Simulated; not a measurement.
# Rb2CaCrF6, r2SCAN +U: a self-consistent calculation at fixed positions

Program: an electronic-structure code (development build), plane waves with its own PAW datasets. The cell is a known structure type with other elements put in, then strained and with its atoms displaced. It was generated, and needn't be a real material.

## Input

Lengths are in Å, energies in eV and positions fractional. Keys for the starting density, mixing and convergence are left out.

```yaml
crystal:
  lattice:
    - [-0.018279, 4.309099, 4.228566]
    - [4.270416, -0.009092, 4.219378]
    - [4.237568, 4.267063, 0.023757]
  atoms:
    - { symbol: Rb, position: [0.252182, 0.25749, 0.249382] }
    - { symbol: Rb, position: [0.750254, 0.744817, 0.749234] }
    - { symbol: Ca, position: [0.505008, 0.495026, 0.490204] }
    - { symbol: Cr, position: [0.992102, 0.005349, 0.99597] }
    - { symbol: F, position: [0.772409, 0.2288, 0.216275] }
    - { symbol: F, position: [0.216771, 0.78055, 0.235583] }
    - { symbol: F, position: [0.227292, 0.768251, 0.777555] }
    - { symbol: F, position: [0.767281, 0.226809, 0.765346] }
    - { symbol: F, position: [0.224815, 0.230879, 0.774274] }
    - { symbol: F, position: [0.763544, 0.761141, 0.230803] }
kpoints:
  mp_grid: { grid: [4, 4, 4], shift: [0.0, 0.0, 0.0] }
magnetization:
  spin_polarized: true
  magnetic_field: 242.51
scf:
  occupations: { method: fermi_dirac }
hamiltonian:
  pseudopotentials: { kind: paw }
  xc: r2scan
  hubbard:
    projectors: all-electron-ortho-atomic
    sites: [{ species: Cr, l: d, u_eff: 2.03 }]
basis:
  ecutwfc: 500
```

## Result

- Free energy: -16632.8293 eV per cell, -1663.2829 eV per atom (its zero depends on the PAW datasets)
- Energy extrapolated to zero smearing: -16632.8286 eV per cell
- Valence electrons: 84
- k-points at the start of the run: 36
- Spin: collinear
- Total spin moment of the cell: about 4.0 μB

Electrons near each atom are the smooth valence density's integral over a sphere (radii in Å: Rb 1.40, Ca 1.40, Cr 1.40, F 0.96). The spheres may overlap, only waves up to 11 Å⁻¹ are summed, and the values aren't ionic charges. The spin moments are the program's own, from other spheres that don't overlap.

| Atom | Electrons | Spin moment, μB |
|---|---|---|
| Rb 1 | 7.47 | 0.00 |
| Rb 2 | 7.47 | 0.00 |
| Ca 3 | 8.53 | 0.02 |
| Cr 4 | 14.16 | 3.01 |
| F 5 | 6.79 | 0.01 |
| F 6 | 6.77 | 0.03 |
| F 7 | 6.77 | 0.01 |
| F 8 | 6.78 | 0.03 |
| F 9 | 6.79 | 0.03 |
| F 10 | 6.78 | 0.03 |

Eigenvalues of the Hubbard occupation matrices (spin up; spin down):

- Cr 4 3d: 0.16 0.97 0.98 0.98 0.99; 0.05 0.05 0.05 0.11 0.13

Long-wave Fourier components of the smooth valence density, as its integral over the cell times exp(-iG·r), in electrons:

| h k l | d, Å | Re | Im |
|---|---|---|---|
| 1 0 0 | 4.940 | 9.52 | 0.96 |
| 0 1 0 | 4.926 | 8.64 | -0.60 |
| 1 1 1 | 4.913 | 9.09 | 0.16 |
| 0 0 1 | 4.876 | 9.59 | -0.14 |
| 1 0 1 | 4.292 | 19.4 | 1.02 |
| 0 1 1 | 4.263 | 19.8 | 0.04 |
| 1 1 0 | 4.212 | 19.4 | 0.06 |
| 1 -1 0 | 3.043 | 13.4 | -0.13 |
| 2 1 1 | 3.018 | 12.8 | -0.49 |
| 1 1 2 | 3.007 | 13.1 | 0.86 |
| 1 2 1 | 3.001 | 12.9 | -0.73 |
| 0 1 -1 | 2.995 | 12.8 | -1.16 |
| 1 0 -1 | 2.991 | 13.2 | -0.17 |
| 2 0 1 | 2.595 | 1.54 | 0.77 |

This state isn't known to be the ground state.
